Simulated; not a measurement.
# Cs4Sn2As4, PBE: a self-consistent calculation at fixed positions

Program: an electronic-structure code (development build), plane waves with its own PAW datasets. The cell matches entry 1008524 of the Crystallography Open Database, at 0.983 times its volume per atom.

## Input

Lengths are in Å, energies in eV and positions fractional. Keys for the starting density, mixing and convergence are left out.

```yaml
crystal:
  lattice:
    - [-7.28705044, 3.8446313, 3.45683712]
    - [7.28705044, -3.8446313, 3.45683712]
    - [7.28705044, 3.8446313, -3.45683712]
  atoms:
    - { symbol: Cs, position: [0.34, 0.3529, 0.6929], spin: 0.1 }
    - { symbol: Cs, position: [0.66, 0.6471, 0.3071], spin: 0.1 }
    - { symbol: Cs, position: [0.16, 0.8529, 0.0129], spin: 0.1 }
    - { symbol: Cs, position: [0.84, 0.1471, 0.9871], spin: 0.1 }
    - { symbol: Sn, position: [0.25, 0.75, 0.5], spin: 0.1 }
    - { symbol: Sn, position: [0.75, 0.25, 0.5], spin: 0.1 }
    - { symbol: As, position: [0.3252, 0.0982, 0.4234], spin: 0.1 }
    - { symbol: As, position: [0.6748, 0.9018, 0.5766], spin: 0.1 }
    - { symbol: As, position: [0.1748, 0.5982, 0.773], spin: 0.1 }
    - { symbol: As, position: [0.8252, 0.4018, 0.227], spin: 0.1 }
kpoints:
  mp_grid: { grid: [4, 3, 3], shift: [0.5, 0.5, 0.0] }
magnetization:
  spin_polarized: true
scf:
  occupations: { method: fermi_dirac, width: 0.0494 }
hamiltonian:
  pseudopotentials: { kind: paw }
  xc: pbe
basis:
  ecutwfc: 420
total_charge: 1.0
```

## Result

- Free energy: -54166.4783 eV per cell, -5416.6478 eV per atom (its zero depends on the PAW datasets)
- Energy extrapolated to zero smearing: -54166.4471 eV per cell
- Valence electrons: 123
- k-points at the start of the run: 18
- Spin: collinear
- Total spin moment of the cell: about 0.5 μB

Electrons near each atom are the smooth valence density's integral over a sphere (radii in Å: Cs 1.40, Sn 1.40, As 1.40). The spheres may overlap, only waves up to 11 Å⁻¹ are summed, and the values aren't ionic charges. The spin moments are the program's own, from other spheres that don't overlap.

| Atom | Electrons | Spin moment, μB |
|---|---|---|
| Cs 1 | 6.68 | 0.00 |
| Cs 2 | 6.68 | 0.00 |
| Cs 3 | 6.68 | 0.00 |
| Cs 4 | 6.68 | 0.00 |
| Sn 5 | 12.34 | 0.00 |
| Sn 6 | 12.34 | 0.00 |
| As 7 | 14.00 | 0.05 |
| As 8 | 14.00 | 0.05 |
| As 9 | 14.00 | 0.05 |
| As 10 | 14.00 | 0.05 |

Long-wave Fourier components of the smooth valence density, as its integral over the cell times exp(-iG·r), in electrons:

| h k l | d, Å | Re | Im |
|---|---|---|---|
| 1 -1 -1 | 7.287 | 35.6 | 0.00 |
| 0 0 1 | 6.801 | -36.1 | 0.00 |
| 1 -1 0 | 6.801 | -36.1 | 0.00 |
| 1 0 -2 | 4.201 | -24.7 | 0.00 |
| 2 -1 -1 | 4.201 | 24.7 | 0.00 |
| 0 1 1 | 4.201 | -24.7 | 0.00 |
| 1 -2 0 | 4.201 | 24.7 | 0.00 |
| 1 -1 -2 | 4.107 | -23.6 | 0.00 |
| 2 -2 -1 | 4.107 | -23.6 | 0.00 |
| 1 -1 1 | 3.845 | -15.3 | 0.00 |
| 2 -2 -2 | 3.643 | -30.6 | 0.00 |
| 1 1 -1 | 3.457 | 41.6 | 0.00 |
| 0 0 2 | 3.400 | 11.1 | 0.00 |
| 2 -2 0 | 3.400 | 11.1 | 0.00 |

This state isn't known to be the ground state.
